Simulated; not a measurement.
# Ir2O8, a composed functional: a self-consistent calculation at fixed positions

Program: an electronic-structure code (development build), plane waves with its own PAW datasets. The cell is a known structure type with other elements put in, then strained and with its atoms displaced. It was generated, and needn't be a real material.

## Input

Lengths are in Å, energies in eV and positions fractional. Keys for the starting density, mixing and convergence are left out.

```yaml
crystal:
  lattice:
    - [4.699847, 0.049805, -0.096073]
    - [-2.437868, 1.309228, 5.033019]
    - [-2.393056, -4.116668, 0.072258]
  atoms:
    - { symbol: Ir, position: [0.008547, 0.006406, 0.990566] }
    - { symbol: Ir, position: [0.994075, 0.498993, 0.496134] }
    - { symbol: O, position: [0.486548, 0.733626, 0.251489] }
    - { symbol: O, position: [0.508488, 0.258101, 0.767404] }
    - { symbol: O, position: [0.51296, 0.755841, 0.543506] }
    - { symbol: O, position: [0.78484, 0.757622, 0.2527] }
    - { symbol: O, position: [0.217831, 0.767495, 0.959192] }
    - { symbol: O, position: [0.516694, 0.246426, 0.480771] }
    - { symbol: O, position: [0.234492, 0.252153, 0.755686] }
    - { symbol: O, position: [0.770741, 0.247327, 0.024963] }
kpoints:
  mp_grid: { grid: [5, 4, 5], shift: [0.5, 0.5, 0.5] }
magnetization:
  spin_polarized: false
scf:
  occupations: { method: fermi_dirac }
  lower_state_search: "off"
hamiltonian:
  pseudopotentials: { kind: paw }
  xc: { exchange: r2scan, correlation: pbesol }
basis:
  ecutwfc: 500
```

## Result

- Free energy: -28452.0008 eV per cell, -2845.2001 eV per atom (its zero depends on the PAW datasets)
- Energy extrapolated to zero smearing: -28451.9472 eV per cell
- Valence electrons: 82
- k-points at the start of the run: 50
- Spin: not polarised

Electrons near each atom are the smooth valence density's integral over a sphere (radii in Å: Ir 1.40, O 0.95). The spheres may overlap, only waves up to 11 Å⁻¹ are summed, and the values aren't ionic charges.

| Atom | Electrons |
|---|---|
| Ir 1 | 16.06 |
| Ir 2 | 15.99 |
| O 3 | 6.29 |
| O 4 | 6.73 |
| O 5 | 5.95 |
| O 6 | 5.91 |
| O 7 | 5.82 |
| O 8 | 5.87 |
| O 9 | 6.16 |
| O 10 | 6.14 |

Long-wave Fourier components of the smooth valence density, as the integral over the cell of the density times exp(-iG·r), in electrons:

| h k l | d, Å | Re | Im |
|---|---|---|---|
| 0 1 0 | 4.990 | 0.33 | -0.62 |
| 0 0 1 | 3.958 | 0.55 | 1.57 |
| 1 -1 0 | 3.927 | -0.19 | -1.57 |
| 1 0 -1 | 3.922 | -0.33 | -1.41 |
| 1 -1 -1 | 3.667 | 8.31 | -1.49 |
| 0 1 -1 | 3.573 | 8.52 | -2.17 |
| 1 0 0 | 3.510 | 7.34 | 0.50 |
| 1 -2 0 | 2.786 | 30.7 | -0.79 |
| 0 1 1 | 2.777 | 30.9 | -0.03 |
| 1 1 -1 | 2.712 | 30.1 | -0.80 |
| 0 2 0 | 2.495 | -12.9 | 0.32 |
| 1 -2 -1 | 2.469 | 0.55 | -0.05 |
| 0 2 -1 | 2.403 | 0.73 | 0.54 |
| 1 0 -2 | 2.380 | 12.2 | -0.83 |

This state isn't known to be the ground state.
